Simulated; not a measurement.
# Eu2Lu2Cu2Te6, r2SCAN: a self-consistent calculation at fixed positions

Program: an electronic-structure code (development build), plane waves with its own PAW datasets. The cell is a slab in vacuum. It was generated, and needn't be a real material.

## Input

Lengths are in Å, energies in eV and positions fractional. Keys for the starting density, mixing and convergence are left out.

```yaml
crystal:
  lattice:
    - [10.820621, 0.0, 0.0]
    - [-0.076101, -7.312032, 0.0]
    - [0.0, 0.0, 15.730297]
  atoms:
    - { symbol: Eu, position: [0.726446, 0.596668, 0.159638] }
    - { symbol: Eu, position: [0.232664, 0.552942, 0.017462] }
    - { symbol: Lu, position: [0.017637, 0.11697, 0.210001] }
    - { symbol: Lu, position: [0.498697, 0.141307, 0.220784] }
    - { symbol: Cu, position: [0.749471, 0.106202, 0.075132] }
    - { symbol: Cu, position: [0.272659, 0.010586, 0.078957] }
    - { symbol: Te, position: [0.766068, 0.004718, 0.222892] }
    - { symbol: Te, position: [0.252943, 0.253788, 0.196654] }
    - { symbol: Te, position: [0.943461, 0.321858, 0.040369] }
    - { symbol: Te, position: [0.452488, 0.80194, 0.131397] }
    - { symbol: Te, position: [0.051594, 0.793333, 0.116212] }
    - { symbol: Te, position: [0.579106, 0.336546, 0.066595] }
kpoints:
  mp_grid: { grid: [2, 3, 1], shift: [0.5, 0.0, 0.0] }
magnetization:
  spin_polarized: false
scf:
  occupations: { method: fermi_dirac, width: 0.0105 }
  lower_state_search: standard
hamiltonian:
  pseudopotentials: { kind: paw }
  xc: r2scan
basis:
  ecutwfc: 500
```

## Result

- Free energy: -102269.7889 eV per cell, -8522.4824 eV per atom (its zero depends on the PAW datasets)
- Energy extrapolated to zero smearing: -102269.7808 eV per cell
- Valence electrons: 218
- k-points at the start of the run: 3
- Spin: not polarised

Electrons near each atom are the smooth valence density's integral over a sphere (radii in Å: Eu 1.40, Lu 1.40, Cu 1.40, Te 1.40). The spheres may overlap, only waves up to 11 Å⁻¹ are summed, and the values aren't ionic charges.

| Atom | Electrons |
|---|---|
| Eu 1 | 14.72 |
| Eu 2 | 14.68 |
| Lu 3 | 22.86 |
| Lu 4 | 22.80 |
| Cu 5 | 18.48 |
| Cu 6 | 18.27 |
| Te 7 | 14.31 |
| Te 8 | 14.33 |
| Te 9 | 14.12 |
| Te 10 | 14.18 |
| Te 11 | 14.18 |
| Te 12 | 14.27 |

Long-wave Fourier components of the smooth valence density, as its integral over the cell times exp(-iG·r), in electrons:

| h k l | d, Å | Re | Im |
|---|---|---|---|
| 0 0 1 | 15.730 | 129 | -144 |
| 1 0 0 | 10.820 | -1.37 | 0.61 |
| 1 0 1 | 8.915 | 8.57 | 0.59 |
| 1 0 -1 | 8.915 | -4.00 | -9.77 |
| 0 0 2 | 7.865 | -15.1 | -128 |
| 0 1 0 | 7.312 | 46.3 | -44.8 |
| 0 1 1 | 6.631 | -22.1 | -66.2 |
| 0 1 -1 | 6.631 | 43.1 | 30.7 |
| 1 0 2 | 6.362 | 9.77 | -6.48 |
| 1 0 -2 | 6.362 | 4.56 | -13.9 |
| 1 -1 0 | 6.088 | -7.94 | 1.44 |
| 1 1 0 | 6.029 | 10.8 | 3.36 |
| 1 -1 1 | 5.678 | -24.0 | -10.6 |
| 1 -1 -1 | 5.678 | -15.9 | 10.9 |

This state isn't known to be the ground state.
